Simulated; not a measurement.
# Cr4O6, PBE: a self-consistent calculation at fixed positions

Program: an electronic-structure code (development build), plane waves with its own PAW datasets. The cell matches entry 1011067 of the Crystallography Open Database, at 1.000 times its volume per atom.

## Input

Lengths are in Å, energies in eV and positions fractional. Keys for the starting density, mixing and convergence are left out.

```yaml
crystal:
  lattice:
    - [5.35, 0.0, 0.0]
    - [3.06863, 4.38246, 0.0]
    - [3.06863, 1.59743, 4.08096]
  atoms:
    - { symbol: Cr, position: [0.1, 0.1, 0.1] }
    - { symbol: Cr, position: [0.4, 0.4, 0.4] }
    - { symbol: Cr, position: [0.9, 0.9, 0.9] }
    - { symbol: Cr, position: [0.6, 0.6, 0.6] }
    - { symbol: O, position: [0.7, 0.8, 0.25] }
    - { symbol: O, position: [0.25, 0.7, 0.8] }
    - { symbol: O, position: [0.8, 0.25, 0.7] }
    - { symbol: O, position: [0.3, 0.2, 0.75] }
    - { symbol: O, position: [0.75, 0.3, 0.2] }
    - { symbol: O, position: [0.2, 0.75, 0.3] }
kpoints:
  mp_grid: { grid: [5, 5, 5], shift: [0.0, 0.0, 0.0] }
magnetization:
  spin_polarized: false
scf:
  occupations: { method: fermi_dirac }
  lower_state_search: "off"
hamiltonian:
  pseudopotentials: { kind: paw }
  xc: pbe
basis:
  ecutwfc: 420
```

## Result

- Free energy: -16889.6256 eV per cell, -1688.9626 eV per atom (its zero depends on the PAW datasets)
- Energy extrapolated to zero smearing: -16889.5145 eV per cell
- Valence electrons: 92
- k-points at the start of the run: 19
- Spin: not polarised

Electrons near each atom are the smooth valence density's integral over a sphere (radii in Å: Cr 1.40, O 0.95). The spheres may overlap, only waves up to 11 Å⁻¹ are summed, and the values aren't ionic charges.

| Atom | Electrons |
|---|---|
| Cr 1 | 18.84 |
| Cr 2 | 18.84 |
| Cr 3 | 18.84 |
| Cr 4 | 18.84 |
| O 5 | 6.54 |
| O 6 | 6.54 |
| O 7 | 6.54 |
| O 8 | 6.54 |
| O 9 | 6.54 |
| O 10 | 6.54 |

Long-wave Fourier components of the smooth valence density, as its integral over the cell times exp(-iG·r), in electrons:

| h k l | d, Å | Re | Im |
|---|---|---|---|
| 0 1 1 | 3.620 | 21.8 | 0.00 |
| 1 0 1 | 3.620 | 21.8 | 0.00 |
| 1 1 0 | 3.620 | 21.8 | 0.00 |
| 1 2 1 | 2.659 | -35.2 | 0.00 |
| 1 1 2 | 2.659 | -35.2 | 0.00 |
| 2 1 1 | 2.659 | -35.2 | 0.00 |
| 1 0 -1 | 2.470 | 24.6 | 0.00 |
| 1 -1 0 | 2.470 | 24.6 | 0.00 |
| 0 1 -1 | 2.470 | 24.6 | 0.00 |
| 2 2 2 | 2.263 | -45.5 | 0.00 |
| 0 1 2 | 2.168 | -8.24 | 0.00 |
| 0 2 1 | 2.168 | 8.24 | 0.00 |
| 1 0 2 | 2.168 | 8.24 | 0.00 |
| 1 2 0 | 2.168 | -8.24 | 0.00 |

This state isn't known to be the ground state.
